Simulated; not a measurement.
# O3Ta3N3, Hartree-Fock: a self-consistent calculation at fixed positions

Program: an electronic-structure code (development build), plane waves with its own PAW datasets. The cell matches entry 1529710 of the Crystallography Open Database, at 1.024 times its volume per atom.

## Input

Lengths are in Å, energies in eV and positions fractional. Keys for the starting density, mixing and convergence are left out.

```yaml
crystal:
  lattice:
    - [7.368061, 0.0, 0.0]
    - [-3.68403, 6.380932, 0.0]
    - [0.0, 0.0, 4.072088]
  atoms:
    - { symbol: O, position: [0.0, 0.0, 0.5] }
    - { symbol: Ta, position: [0.0, 0.0, 0.0] }
    - { symbol: O, position: [0.3333, 0.6667, 0.5] }
    - { symbol: O, position: [0.6666, 0.3333, 0.5] }
    - { symbol: Ta, position: [0.3333, 0.6667, 0.0] }
    - { symbol: Ta, position: [0.6666, 0.3333, 0.0] }
    - { symbol: "N", position: [0.5, 0.0, 0.0] }
    - { symbol: "N", position: [0.5, 0.5, 0.0] }
    - { symbol: "N", position: [0.0, 0.5, 0.0] }
kpoints:
  mp_grid: { grid: [2, 2, 3], shift: [0, 0, 0] }
magnetization:
  spin_polarized: false
scf:
  occupations: { method: fermi_dirac, width: 0.0117 }
hamiltonian:
  pseudopotentials: { kind: paw }
  xc: hf
basis:
  ecutwfc: 420
```

## Result

The hybrid ran on the mesh above. Its free energy and density were then corrected to a 3×3×5 mesh, by adding the change that a PBE run showed between the two meshes.

- Free energy: -32221.6324 eV per cell, -3580.1814 eV per atom (its zero depends on the PAW datasets)
- Valence electrons: 72
- k-points at the start of the run: 6
- Spin: not polarised

Electrons near each atom are the smooth valence density's integral over a sphere (radii in Å: O 0.95, Ta 1.40, N 1.02). The spheres may overlap, only waves up to 11 Å⁻¹ are summed, and the values aren't ionic charges.

| Atom | Electrons |
|---|---|
| O 1 | 5.81 |
| Ta 2 | 10.67 |
| O 3 | 5.80 |
| O 4 | 5.80 |
| Ta 5 | 10.88 |
| Ta 6 | 10.88 |
| N 7 | 4.52 |
| N 8 | 4.79 |
| N 9 | 4.79 |

Long-wave Fourier components of the smooth valence density, as its integral over the cell times exp(-iG·r), in electrons:

| h k l | d, Å | Re | Im |
|---|---|---|---|
| 0 1 0 | 6.381 | -5.49 | 0.00 |
| 1 0 0 | 6.381 | -4.47 | -0.01 |
| 1 -1 0 | 6.381 | -4.47 | -0.01 |
| 0 0 1 | 4.072 | 20.9 | 0.00 |
| 1 1 0 | 3.684 | 34.6 | 0.01 |
| 1 -2 0 | 3.684 | 34.6 | 0.01 |
| 2 -1 0 | 3.684 | 33.3 | 0.02 |
| 0 1 1 | 3.433 | -3.83 | 0.00 |
| 0 1 -1 | 3.433 | -3.83 | 0.00 |
| 1 0 1 | 3.433 | -3.56 | 0.00 |
| 1 0 -1 | 3.433 | -3.56 | 0.00 |
| 1 -1 1 | 3.433 | -3.56 | 0.00 |
| 1 -1 -1 | 3.433 | -3.56 | 0.00 |
| 0 2 0 | 3.191 | 11.2 | 0.00 |

This state isn't known to be the ground state.
